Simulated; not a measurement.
# SiHg6Co2, a composed functional: a self-consistent calculation at fixed positions

Program: an electronic-structure code (development build), plane waves with its own PAW datasets. The cell is a known structure type with other elements put in, at an estimated volume. It was generated, and needn't be a real material.

## Input

Lengths are in Å, energies in eV and positions fractional. Keys for the starting density, mixing and convergence are left out.

```yaml
crystal:
  lattice:
    - [7.316387, 0.0, 0.0]
    - [-3.658193, 6.336182, 0.0]
    - [0.0, 0.0, 6.058883]
  atoms:
    - { symbol: Si, position: [0.0, 0.0, 0.0] }
    - { symbol: Hg, position: [0.136, 0.864, 0.2] }
    - { symbol: Hg, position: [0.136, 0.272, 0.2] }
    - { symbol: Hg, position: [0.728, 0.864, 0.2] }
    - { symbol: Hg, position: [0.864, 0.136, 0.8] }
    - { symbol: Hg, position: [0.272, 0.136, 0.8] }
    - { symbol: Hg, position: [0.864, 0.728, 0.8] }
    - { symbol: Co, position: [0.33333, 0.66667, 0.25] }
    - { symbol: Co, position: [0.66667, 0.33333, 0.75] }
kpoints:
  mp_grid: { grid: [3, 3, 3], shift: [0.0, 0.0, 0.0] }
magnetization:
  spin_polarized: false
scf:
  occupations: { method: fermi_dirac }
  lower_state_search: "off"
hamiltonian:
  pseudopotentials: { kind: paw }
  xc:
    exchange: { pbe: { weight: 1.0, kappa: 1.023, mu: 0.1082 } }
    correlation: pbe
basis:
  ecutwfc: 420
```

## Result

- Free energy: -92526.3287 eV per cell, -10280.7032 eV per atom (its zero depends on the PAW datasets)
- Energy extrapolated to zero smearing: -92526.0586 eV per cell
- Valence electrons: 158
- k-points at the start of the run: 7
- Spin: not polarised

Electrons near each atom are the smooth valence density's integral over a sphere (radii in Å: Si 1.40, Hg 1.40, Co 1.39). The spheres may overlap, only waves up to 11 Å⁻¹ are summed, and the values aren't ionic charges.

| Atom | Electrons |
|---|---|
| Si 1 | 6.85 |
| Hg 2 | 18.89 |
| Hg 3 | 18.89 |
| Hg 4 | 18.89 |
| Hg 5 | 18.89 |
| Hg 6 | 18.89 |
| Hg 7 | 18.89 |
| Co 8 | 16.31 |
| Co 9 | 16.31 |

Long-wave Fourier components of the smooth valence density, as its integral over the cell times exp(-iG·r), in electrons:

| h k l | d, Å | Re | Im |
|---|---|---|---|
| 1 0 0 | 6.336 | 28.9 | 0.00 |
| 0 1 0 | 6.336 | 28.9 | 0.00 |
| 1 -1 0 | 6.336 | 28.9 | 0.00 |
| 0 0 1 | 6.059 | 35.5 | 0.00 |
| 1 0 1 | 4.379 | -27.0 | 0.00 |
| 1 0 -1 | 4.379 | 54.4 | 0.00 |
| 0 1 1 | 4.379 | 54.4 | 0.00 |
| 0 1 -1 | 4.379 | -27.0 | 0.00 |
| 1 -1 1 | 4.379 | 54.4 | 0.00 |
| 1 -1 -1 | 4.379 | -27.0 | 0.00 |
| 1 1 0 | 3.658 | 9.86 | 0.00 |
| 1 -2 0 | 3.658 | 9.86 | 0.00 |
| 2 -1 0 | 3.658 | 9.86 | 0.00 |
| 2 0 0 | 3.168 | -43.6 | 0.00 |

This state isn't known to be the ground state.
